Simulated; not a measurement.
# H4Tm2, a composed functional: a self-consistent calculation at fixed positions

Program: an electronic-structure code (development build), plane waves with its own PAW datasets. The cell is a known structure type with other elements put in, at an estimated volume. It was generated, and needn't be a real material.

## Input

Lengths are in Å, energies in eV and positions fractional. Keys for the starting density, mixing and convergence are left out.

```yaml
crystal:
  lattice:
    - [0.0, 3.290519, 3.290519]
    - [3.290519, 0.0, 3.290519]
    - [3.290519, 3.290519, 0.0]
  atoms:
    - { symbol: H, position: [0.625, 0.625, 0.625] }
    - { symbol: H, position: [0.125, 0.625, 0.625] }
    - { symbol: H, position: [0.625, 0.625, 0.125] }
    - { symbol: H, position: [0.625, 0.125, 0.625] }
    - { symbol: Tm, position: [0.0, 0.0, 0.0] }
    - { symbol: Tm, position: [0.25, 0.25, 0.25] }
kpoints:
  mp_grid: { grid: [3, 3, 3], shift: [0, 0, 0] }
magnetization:
  spin_polarized: false
scf:
  occupations: { method: gaussian, width: 0.013 }
hamiltonian:
  pseudopotentials: { kind: paw }
  xc:
    exchange: pbe
    correlation: pbe
    exx: [{ coeff: 0.158, omega: 0.996 }, { coeff: 0.13 }]
basis:
  ecutwfc: 420
```

## Result

The hybrid ran on the mesh above. Its free energy and density were then corrected to a 5×5×5 mesh, by adding the change that a PBE run showed between the two meshes.

- Free energy: -25877.9069 eV per cell, -4312.9845 eV per atom (its zero depends on the PAW datasets)
- Valence electrons: 50
- k-points at the start of the run: 4
- Spin: not polarised

Electrons near each atom are the smooth valence density's integral over a sphere (radii in Å: H 0.66, Tm 1.40). The spheres may overlap, only waves up to 11 Å⁻¹ are summed, and the values aren't ionic charges.

| Atom | Electrons |
|---|---|
| H 1 | 0.57 |
| H 2 | 0.57 |
| H 3 | 0.57 |
| H 4 | 0.57 |
| Tm 5 | 20.96 |
| Tm 6 | 20.96 |

Long-wave Fourier components of the smooth valence density, as its integral over the cell times exp(-iG·r), in electrons:

| h k l | d, Å | Re | Im |
|---|---|---|---|
| 0 1 0 | 3.800 | 16.5 | -16.5 |
| 1 0 0 | 3.800 | 16.5 | -16.5 |
| 0 0 1 | 3.800 | 16.5 | -16.5 |
| 1 1 1 | 3.800 | 16.5 | 16.5 |
| 1 -1 0 | 2.327 | 26.7 | 0.00 |
| 1 2 1 | 2.327 | 26.7 | 0.00 |
| 2 1 1 | 2.327 | 26.7 | 0.00 |
| 0 1 -1 | 2.327 | 26.7 | 0.00 |
| 1 0 -1 | 2.327 | 26.7 | 0.00 |
| 1 1 2 | 2.327 | 26.7 | 0.00 |
| 0 2 1 | 1.984 | 12.2 | 12.2 |
| 1 1 -1 | 1.984 | 12.2 | -12.2 |
| 1 2 0 | 1.984 | 12.2 | 12.2 |
| 1 -1 1 | 1.984 | 12.2 | -12.2 |

A later search on this cell and these settings reached a state 61 meV per atom lower, so the state above isn't the ground state.
